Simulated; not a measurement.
# Sr4Pd4Al2, LDA: a self-consistent calculation at fixed positions

Program: an electronic-structure code (development build), plane waves with its own PAW datasets. The cell matches entry 1561386 of the Crystallography Open Database, at 1.025 times its volume per atom.

## Input

Lengths are in Å, energies in eV and positions fractional. Keys for the starting density, mixing and convergence are left out.

```yaml
crystal:
  lattice:
    - [-5.250236, 0.0, 3.046796]
    - [5.250236, 0.0, 3.046796]
    - [0.0, 7.855517, 3.046796]
  atoms:
    - { symbol: Sr, position: [0.30638, 0.6416, 0.09872] }
    - { symbol: Sr, position: [0.74032, 0.4051, 0.90128] }
    - { symbol: Sr, position: [0.3916, 0.55638, 0.59872] }
    - { symbol: Sr, position: [0.1551, 0.99032, 0.40128] }
    - { symbol: Pd, position: [0.74642, 0.069, 0.24458] }
    - { symbol: Pd, position: [0.31358, 0.991, 0.75542] }
    - { symbol: Pd, position: [0.819, 0.99642, 0.74458] }
    - { symbol: Pd, position: [0.741, 0.56358, 0.25542] }
    - { symbol: Al, position: [0.0, 0.0, 0.0] }
    - { symbol: Al, position: [0.75, 0.25, 0.5] }
kpoints:
  mp_grid: { grid: [4, 4, 3], shift: [0.5, 0.5, 0.0] }
magnetization:
  spin_polarized: false
scf:
  occupations: { method: fermi_dirac }
  lower_state_search: "off"
hamiltonian:
  pseudopotentials: { kind: paw }
  xc: lda
basis:
  ecutwfc: 420
```

## Result

- Free energy: -42187.9757 eV per cell, -4218.7976 eV per atom (its zero depends on the PAW datasets)
- Energy extrapolated to zero smearing: -42187.8869 eV per cell
- Valence electrons: 118
- k-points at the start of the run: 16
- Spin: not polarised

Electrons near each atom are the smooth valence density's integral over a sphere (radii in Å: Sr 1.40, Pd 1.40, Al 1.40). The spheres may overlap, only waves up to 11 Å⁻¹ are summed, and the values aren't ionic charges.

| Atom | Electrons |
|---|---|
| Sr 1 | 8.04 |
| Sr 2 | 8.04 |
| Sr 3 | 8.04 |
| Sr 4 | 8.04 |
| Pd 5 | 17.28 |
| Pd 6 | 17.28 |
| Pd 7 | 17.28 |
| Pd 8 | 17.28 |
| Al 9 | 2.12 |
| Al 10 | 2.12 |

Long-wave Fourier components of the smooth valence density, as its integral over the cell times exp(-iG·r), in electrons:

| h k l | d, Å | Re | Im |
|---|---|---|---|
| 0 1 0 | 4.997 | 22.2 | 3.50 |
| 0 1 1 | 4.997 | -3.50 | 22.2 |
| 1 0 0 | 4.997 | -3.50 | 22.2 |
| 1 0 1 | 4.997 | 22.2 | 3.50 |
| 1 -1 1 | 4.365 | -9.01 | 0.00 |
| 1 -1 -1 | 4.365 | -9.01 | 0.00 |
| 0 0 2 | 3.928 | -45.3 | 0.00 |
| 0 1 2 | 3.715 | -20.3 | 7.32 |
| 0 1 -1 | 3.715 | -7.32 | -20.3 |
| 1 0 2 | 3.715 | -7.32 | -20.3 |
| 1 0 -1 | 3.715 | -20.3 | 7.32 |
| 1 -1 2 | 3.145 | 18.8 | 0.01 |
| 1 -1 -2 | 3.145 | -18.8 | 0.01 |
| 1 -2 0 | 2.980 | -7.61 | 7.29 |

This state isn't known to be the ground state.
